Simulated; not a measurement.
# Ca2W2O8, r2SCAN: a self-consistent calculation at fixed positions

Program: an electronic-structure code (development build), plane waves with its own PAW datasets. The cell is strained, with displaced atoms. It was generated, and needn't be a real material.

## Input

Lengths are in Å, energies in eV and positions fractional. Keys for the starting density, mixing and convergence are left out.

```yaml
crystal:
  lattice:
    - [0.066158, 5.321732, 0.019463]
    - [5.453501, 0.066158, 0.027726]
    - [2.729755, 2.672833, -5.822485]
  atoms:
    - { symbol: Ca, position: [0.873401, 0.606046, 0.758227] }
    - { symbol: Ca, position: [0.122998, 0.36546, 0.2585] }
    - { symbol: W, position: [0.386602, 0.158874, 0.726581] }
    - { symbol: W, position: [0.632135, 0.880177, 0.254927] }
    - { symbol: O, position: [0.2315, 0.376205, 0.564932] }
    - { symbol: O, position: [0.852939, 0.194917, 0.081129] }
    - { symbol: O, position: [0.726736, 0.050615, 0.576316] }
    - { symbol: O, position: [0.545831, 0.713877, 0.066246] }
    - { symbol: O, position: [0.797407, 0.638784, 0.410359] }
    - { symbol: O, position: [0.119012, 0.810003, 0.918164] }
    - { symbol: O, position: [0.298784, 0.942402, 0.431894] }
    - { symbol: O, position: [0.440155, 0.280158, 0.911605] }
kpoints:
  mp_grid: { grid: [4, 4, 3], shift: [0.0, 0.5, 0.5] }
magnetization:
  spin_polarized: false
scf:
  occupations: { method: fermi_dirac }
  lower_state_search: "off"
hamiltonian:
  pseudopotentials: { kind: paw }
  xc: r2scan
basis:
  ecutwfc: 500
```

## Result

- Free energy: -28997.8499 eV per cell, -2416.4875 eV per atom (its zero depends on the PAW datasets)
- Energy extrapolated to zero smearing: -28997.8499 eV per cell
- Valence electrons: 96
- k-points at the start of the run: 24
- Spin: not polarised

Electrons near each atom are the smooth valence density's integral over a sphere (radii in Å: Ca 1.40, W 1.40, O 0.95). The spheres may overlap, only waves up to 11 Å⁻¹ are summed, and the values aren't ionic charges.

| Atom | Electrons |
|---|---|
| Ca 1 | 8.37 |
| Ca 2 | 8.37 |
| W 3 | 13.44 |
| W 4 | 13.32 |
| O 5 | 5.87 |
| O 6 | 5.79 |
| O 7 | 5.69 |
| O 8 | 5.61 |
| O 9 | 5.78 |
| O 10 | 5.61 |
| O 11 | 5.73 |
| O 12 | 5.79 |

Long-wave Fourier components of the smooth valence density, as its integral over the cell times exp(-iG·r), in electrons:

| h k l | d, Å | Re | Im |
|---|---|---|---|
| 0 0 1 | 5.846 | -2.20 | 0.10 |
| 0 1 0 | 4.960 | 6.80 | -1.97 |
| 0 1 1 | 4.922 | 8.18 | -0.51 |
| 1 0 0 | 4.856 | -7.28 | 1.18 |
| 1 0 1 | 4.830 | 8.32 | 0.74 |
| 1 1 1 | 3.855 | 0.58 | -0.12 |
| 1 -1 0 | 3.762 | 1.96 | 0.08 |
| 1 1 0 | 3.237 | -26.0 | 3.18 |
| 1 1 2 | 3.200 | 27.6 | -3.53 |
| 0 1 -1 | 3.186 | -9.95 | 2.84 |
| 1 -1 1 | 3.166 | 27.3 | 0.65 |
| 1 -1 -1 | 3.161 | -27.1 | -1.09 |
| 0 1 2 | 3.155 | -8.52 | -0.01 |
| 1 0 -1 | 3.155 | -8.35 | 2.68 |

This state isn't known to be the ground state.
